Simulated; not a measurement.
# HgAsO6, r2SCAN: a self-consistent calculation at fixed positions

Program: an electronic-structure code (development build), plane waves with its own PAW datasets. The cell is a crystal's, with a point defect. It was generated, and needn't be a real material.

## Input

Lengths are in Å, energies in eV and positions fractional. Keys for the starting density, mixing and convergence are left out.

```yaml
crystal:
  lattice:
    - [4.755039, -0.031592, 0.004308]
    - [-2.404879, 4.194702, 0.005065]
    - [0.004428, 0.008568, 4.799529]
  atoms:
    - { symbol: Hg, position: [0.951831, 0.983741, 0.963589] }
    - { symbol: As, position: [0.666614, 0.342722, 0.482232] }
    - { symbol: O, position: [0.370218, 0.979809, 0.270272] }
    - { symbol: O, position: [0.995126, 0.3577, 0.308024] }
    - { symbol: O, position: [0.609951, 0.599325, 0.311494] }
    - { symbol: O, position: [0.985891, 0.594562, 0.718302] }
    - { symbol: O, position: [0.596415, 0.971728, 0.738473] }
    - { symbol: O, position: [0.365558, 0.394828, 0.728353] }
kpoints:
  mp_grid: { grid: [5, 4, 4], shift: [0.0, 0.5, 0.0] }
magnetization:
  spin_polarized: false
scf:
  occupations: { method: fermi_dirac }
  lower_state_search: "off"
hamiltonian:
  pseudopotentials: { kind: paw }
  xc: r2scan
basis:
  ecutwfc: 500
```

## Result

- Free energy: -22085.1240 eV per cell, -2760.6405 eV per atom (its zero depends on the PAW datasets)
- Energy extrapolated to zero smearing: -22084.9834 eV per cell
- Valence electrons: 71
- k-points at the start of the run: 40
- Spin: not polarised

Electrons near each atom are the smooth valence density's integral over a sphere (radii in Å: Hg 1.40, As 1.40, O 0.95). The spheres may overlap, only waves up to 11 Å⁻¹ are summed, and the values aren't ionic charges.

| Atom | Electrons |
|---|---|
| Hg 1 | 18.46 |
| As 2 | 16.52 |
| O 3 | 5.41 |
| O 4 | 5.55 |
| O 5 | 5.71 |
| O 6 | 5.52 |
| O 7 | 5.47 |
| O 8 | 5.40 |

Long-wave Fourier components of the smooth valence density, as its integral over the cell times exp(-iG·r), in electrons:

| h k l | d, Å | Re | Im |
|---|---|---|---|
| 0 0 1 | 4.800 | -3.16 | 2.82 |
| 0 1 0 | 4.179 | 3.16 | -7.78 |
| 1 -1 0 | 4.156 | 4.95 | -5.65 |
| 1 0 0 | 4.109 | 3.82 | 13.7 |
| 0 1 1 | 3.157 | 18.6 | 12.1 |
| 0 1 -1 | 3.146 | 22.6 | 7.21 |
| 1 -1 -1 | 3.142 | 19.4 | 7.83 |
| 1 -1 1 | 3.142 | 14.1 | 14.0 |
| 1 0 1 | 3.127 | 16.7 | -2.29 |
| 1 0 -1 | 3.116 | 16.6 | -8.68 |
| 1 -2 0 | 2.417 | 7.23 | 2.70 |
| 0 0 2 | 2.400 | -2.17 | 9.38 |
| 1 1 0 | 2.390 | 7.90 | 0.88 |
| 2 -1 0 | 2.377 | 8.38 | 4.91 |

This state isn't known to be the ground state.
